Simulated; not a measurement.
# Ho4Pb2Au4, r2SCAN: a self-consistent calculation at fixed positions

Program: an electronic-structure code (development build), plane waves with its own PAW datasets. The cell is a known structure type with other elements put in, then strained and with its atoms displaced. It was generated, and needn't be a real material.

## Input

Lengths are in Å, energies in eV and positions fractional. Keys for the starting density, mixing and convergence are left out.

```yaml
crystal:
  lattice:
    - [7.994192, 0.080533, -0.020972]
    - [0.080533, 8.035775, 0.008647]
    - [-0.009852, 0.004062, 3.739446]
  atoms:
    - { symbol: Ho, position: [0.174365, 0.668622, 0.497301] }
    - { symbol: Ho, position: [0.326231, 0.173106, 0.511037] }
    - { symbol: Ho, position: [0.8286, 0.337873, 0.492888] }
    - { symbol: Ho, position: [0.675273, 0.821249, 0.508031] }
    - { symbol: Pb, position: [0.994937, 0.001697, 0.992765] }
    - { symbol: Pb, position: [0.493411, 0.498976, 0.999954] }
    - { symbol: Au, position: [0.373921, 0.877493, 0.997587] }
    - { symbol: Au, position: [0.121508, 0.369531, 0.019067] }
    - { symbol: Au, position: [0.624504, 0.12086, 0.979234] }
    - { symbol: Au, position: [0.870785, 0.621686, 0.997158] }
kpoints:
  mp_grid: { grid: [3, 3, 5], shift: [0.5, 0.0, 0.0] }
magnetization:
  spin_polarized: false
scf:
  occupations: { method: fermi_dirac }
  lower_state_search: standard
hamiltonian:
  pseudopotentials: { kind: paw }
  xc: r2scan
basis:
  ecutwfc: 500
```

## Result

- Free energy: -121815.9098 eV per cell, -12181.5910 eV per atom (its zero depends on the PAW datasets)
- Energy extrapolated to zero smearing: -121815.1167 eV per cell
- Valence electrons: 188
- k-points at the start of the run: 23
- Spin: not polarised

Electrons near each atom are the smooth valence density's integral over a sphere (radii in Å: Ho 1.40, Pb 1.40, Au 1.40). The spheres may overlap, only waves up to 11 Å⁻¹ are summed, and the values aren't ionic charges.

| Atom | Electrons |
|---|---|
| Ho 1 | 18.89 |
| Ho 2 | 18.91 |
| Ho 3 | 18.91 |
| Ho 4 | 18.91 |
| Pb 5 | 12.05 |
| Pb 6 | 12.06 |
| Au 7 | 17.97 |
| Au 8 | 18.00 |
| Au 9 | 17.96 |
| Au 10 | 18.01 |

Long-wave Fourier components of the smooth valence density, as its integral over the cell times exp(-iG·r), in electrons:

| h k l | d, Å | Re | Im |
|---|---|---|---|
| 0 1 0 | 8.034 | -1.57 | -0.06 |
| 1 0 0 | 7.993 | 0.34 | 0.28 |
| 1 1 0 | 5.724 | -27.8 | -1.97 |
| 1 -1 0 | 5.610 | -24.4 | 0.01 |
| 0 2 0 | 4.017 | -14.4 | -0.13 |
| 2 0 0 | 3.996 | -17.6 | 1.92 |
| 0 0 1 | 3.739 | 11.9 | 1.93 |
| 1 2 0 | 3.619 | -6.35 | 2.51 |
| 2 1 0 | 3.607 | 6.31 | -3.14 |
| 1 -2 0 | 3.561 | 7.01 | 0.24 |
| 2 -1 0 | 3.550 | -4.70 | 1.26 |
| 1 0 -1 | 3.394 | 1.41 | 3.48 |
| 0 1 1 | 3.393 | 1.86 | 2.94 |
| 0 1 -1 | 3.387 | 2.61 | -4.88 |

This state isn't known to be the ground state.
